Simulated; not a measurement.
# Rh3BrSiLa, PBE: a self-consistent calculation at fixed positions

Program: an electronic-structure code (development build), plane waves with its own PAW datasets. The cell is a crystal's, with a point defect. It was generated, and needn't be a real material.

## Input

Lengths are in Å, energies in eV and positions fractional. Keys for the starting density, mixing and convergence are left out.

```yaml
crystal:
  lattice:
    - [5.904718, -0.040532, -0.107933]
    - [-2.987461, 5.423846, 0.039601]
    - [-0.061829, -0.009502, 3.620588]
  atoms:
    - { symbol: Rh, position: [0.549073, 0.984093, 0.46097], spin: 1, spin_axis: [-0.0564, -0.99155, -0.11681] }
    - { symbol: Rh, position: [0.480943, 0.44736, 0.461373], spin: 1, spin_axis: [-0.41663, -0.06853, 0.90649] }
    - { symbol: Rh, position: [0.892511, 0.432727, 0.463603], spin: 1, spin_axis: [0.27175, 0.86477, 0.42229] }
    - { symbol: Br, position: [0.33394, 0.686849, 0.011438] }
    - { symbol: Si, position: [0.668545, 0.337151, 0.906509] }
    - { symbol: La, position: [0.938367, 0.923896, 0.969973] }
kpoints:
  mp_grid: { grid: [4, 4, 5], shift: [0.0, 0.5, 0.5] }
magnetization:
  noncollinear: true
  spin_orbit: false
scf:
  occupations: { method: fermi_dirac }
hamiltonian:
  pseudopotentials: { kind: paw }
  xc: pbe
basis:
  ecutwfc: 420
```

## Result

- Free energy: -28878.2736 eV per cell, -4813.0456 eV per atom (its zero depends on the PAW datasets)
- Energy extrapolated to zero smearing: -28878.2156 eV per cell
- Valence electrons: 73
- k-points at the start of the run: 80
- Spin: spinor wavefunctions, with every site's spin moment under 0.01 μB

Electrons near each atom are the smooth valence density's integral over a sphere (radii in Å: Rh 1.40, Br 1.40, Si 1.40, La 1.40). The spheres may overlap, only waves up to 11 Å⁻¹ are summed, and the values aren't ionic charges.

| Atom | Electrons |
|---|---|
| Rh 1 | 16.49 |
| Rh 2 | 16.43 |
| Rh 3 | 16.77 |
| Br 4 | 6.40 |
| Si 5 | 4.64 |
| La 6 | 8.18 |

Long-wave Fourier components of the smooth valence density, as its integral over the cell times exp(-iG·r), in electrons:

| h k l | d, Å | Re | Im |
|---|---|---|---|
| 0 1 0 | 5.403 | -9.24 | -3.29 |
| 1 -1 0 | 5.209 | -10.0 | 0.18 |
| 1 0 0 | 5.150 | -13.8 | 12.5 |
| 0 0 1 | 3.619 | -25.6 | -7.02 |
| 1 -2 0 | 3.093 | -0.74 | 7.89 |
| 1 1 0 | 3.056 | 0.78 | -0.06 |
| 0 1 -1 | 3.015 | 12.1 | 7.94 |
| 1 -1 -1 | 3.013 | 10.6 | -0.94 |
| 1 0 -1 | 3.009 | 12.9 | -12.4 |
| 0 1 1 | 2.999 | 9.67 | 12.7 |
| 2 -1 0 | 2.951 | -1.59 | -13.0 |
| 1 -1 1 | 2.933 | 11.6 | 4.52 |
| 1 0 1 | 2.915 | 14.6 | -4.98 |
| 0 2 0 | 2.702 | 23.7 | 17.0 |

This state isn't known to be the ground state.
